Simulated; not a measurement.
# Sr2Br, r2SCAN: a self-consistent calculation at fixed positions

Program: an electronic-structure code (development build), plane waves with its own PAW datasets. The cell is a crystal's, with a point defect. It was generated, and needn't be a real material.

## Input

Lengths are in Å, energies in eV and positions fractional. Keys for the starting density, mixing and convergence are left out.

```yaml
crystal:
  lattice:
    - [3.733398, 0.035538, 0.02785]
    - [-1.835922, 3.393389, 0.013971]
    - [0.031036, -2.214474, 7.07494]
  atoms:
    - { symbol: Sr, position: [0.228334, 0.455736, 0.679415] }
    - { symbol: Sr, position: [0.785782, 0.576404, 0.313495] }
    - { symbol: Br, position: [0.020184, 0.986941, 0.987988] }
kpoints:
  mp_grid: { grid: [6, 6, 3], shift: [0.5, 0.0, 0.0] }
magnetization:
  spin_polarized: false
scf:
  occupations: { method: methfessel_paxton, width: 0.0159 }
  lower_state_search: "off"
hamiltonian:
  pseudopotentials: { kind: paw }
  xc: r2scan
basis:
  ecutwfc: 500
```

## Result

- Free energy: -9905.2202 eV per cell, -3301.7401 eV per atom (its zero depends on the PAW datasets)
- Energy extrapolated to zero smearing: -9905.2202 eV per cell
- Valence electrons: 27
- k-points at the start of the run: 54
- Spin: not polarised

Electrons near each atom are the smooth valence density's integral over a sphere (radii in Å: Sr 1.40, Br 1.40). The spheres may overlap, only waves up to 11 Å⁻¹ are summed, and the values aren't ionic charges.

| Atom | Electrons |
|---|---|
| Sr 1 | 8.14 |
| Sr 2 | 8.12 |
| Br 3 | 6.20 |

Long-wave Fourier components of the smooth valence density, as its integral over the cell times exp(-iG·r), in electrons:

| h k l | d, Å | Re | Im |
|---|---|---|---|
| 0 0 1 | 7.092 | -1.03 | 0.30 |
| 0 0 2 | 3.546 | -3.53 | 0.25 |
| 0 1 -1 | 3.359 | 3.79 | 0.00 |
| 1 0 0 | 3.271 | 5.00 | -0.51 |
| 0 1 0 | 3.263 | -5.84 | 1.21 |
| 1 -1 0 | 3.210 | 4.98 | -0.57 |
| 1 0 -1 | 3.134 | -6.16 | -0.01 |
| 1 -1 1 | 3.112 | -6.13 | -1.16 |
| 0 1 -2 | 2.850 | 10.4 | -1.32 |
| 1 0 1 | 2.831 | 9.81 | -0.29 |
| 1 -1 -1 | 2.767 | 9.30 | -0.46 |
| 0 1 1 | 2.683 | 7.79 | -0.07 |
| 1 -1 2 | 2.589 | 6.45 | 0.32 |
| 1 0 -2 | 2.582 | 6.44 | -0.97 |

This state isn't known to be the ground state.
